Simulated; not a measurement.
# Mg2Cl2O2H2, PBE: a self-consistent calculation at fixed positions

Program: an electronic-structure code (development build), plane waves with its own PAW datasets. The cell is a known structure type with other elements put in, at an estimated volume. It was generated, and needn't be a real material.

## Input

Lengths are in Å, energies in eV and positions fractional. Keys for the starting density, mixing and convergence are left out.

```yaml
crystal:
  lattice:
    - [1.749759, 3.030669, 0.0]
    - [-1.749759, 3.030669, 0.0]
    - [0.0, 0.0, 9.819688]
  atoms:
    - { symbol: Mg, position: [0.3333, 0.3334, 0.0] }
    - { symbol: Mg, position: [0.6666, 0.6667, 0.5] }
    - { symbol: Cl, position: [0.3333, 0.3334, 0.337] }
    - { symbol: Cl, position: [0.6666, 0.6667, 0.837] }
    - { symbol: O, position: [0.0, 0.0, 0.1] }
    - { symbol: O, position: [0.0, 0.0, 0.6] }
    - { symbol: H, position: [0.0, 0.0, 0.0] }
    - { symbol: H, position: [0.0, 0.0, 0.5] }
kpoints:
  mp_grid: { grid: [6, 6, 2], shift: [0.0, 0.0, 0.0] }
magnetization:
  spin_polarized: false
scf:
  occupations: { method: fermi_dirac }
  lower_state_search: "off"
hamiltonian:
  pseudopotentials: { kind: paw }
  xc: pbe
basis:
  ecutwfc: 420
```

## Result

- Free energy: -7179.2857 eV per cell, -897.4107 eV per atom (its zero depends on the PAW datasets)
- Energy extrapolated to zero smearing: -7179.2857 eV per cell
- Valence electrons: 48
- k-points at the start of the run: 26
- Spin: not polarised

Electrons near each atom are the smooth valence density's integral over a sphere (radii in Å: Mg 1.40, Cl 1.28, O 0.95, H 0.66). The spheres may overlap, only waves up to 11 Å⁻¹ are summed, and the values aren't ionic charges.

| Atom | Electrons |
|---|---|
| Mg 1 | 9.06 |
| Mg 2 | 9.06 |
| Cl 3 | 6.26 |
| Cl 4 | 6.26 |
| O 5 | 5.79 |
| O 6 | 5.79 |
| H 7 | 1.09 |
| H 8 | 1.09 |

Long-wave Fourier components of the smooth valence density, as the integral over the cell of the density times exp(-iG·r), in electrons:

| h k l | d, Å | Re | Im |
|---|---|---|---|
| 0 0 2 | 4.910 | 16.6 | -0.76 |
| 0 1 0 | 3.031 | -0.49 | 0.00 |
| 1 0 0 | 3.031 | -0.49 | 0.00 |
| 1 1 0 | 3.031 | -0.49 | 0.00 |
| 0 1 1 | 2.896 | -4.90 | -8.95 |
| 0 1 -1 | 2.896 | 4.89 | -8.96 |
| 1 0 1 | 2.896 | -4.89 | -8.96 |
| 1 0 -1 | 2.896 | 4.90 | -8.95 |
| 1 1 1 | 2.896 | 4.90 | 8.96 |
| 1 1 -1 | 2.896 | -4.90 | 8.96 |
| 0 1 2 | 2.579 | -1.90 | -10.1 |
| 0 1 -2 | 2.579 | -1.89 | 10.1 |
| 1 0 2 | 2.579 | -1.89 | -10.1 |
| 1 0 -2 | 2.579 | -1.90 | 10.1 |

This state isn't known to be the ground state.
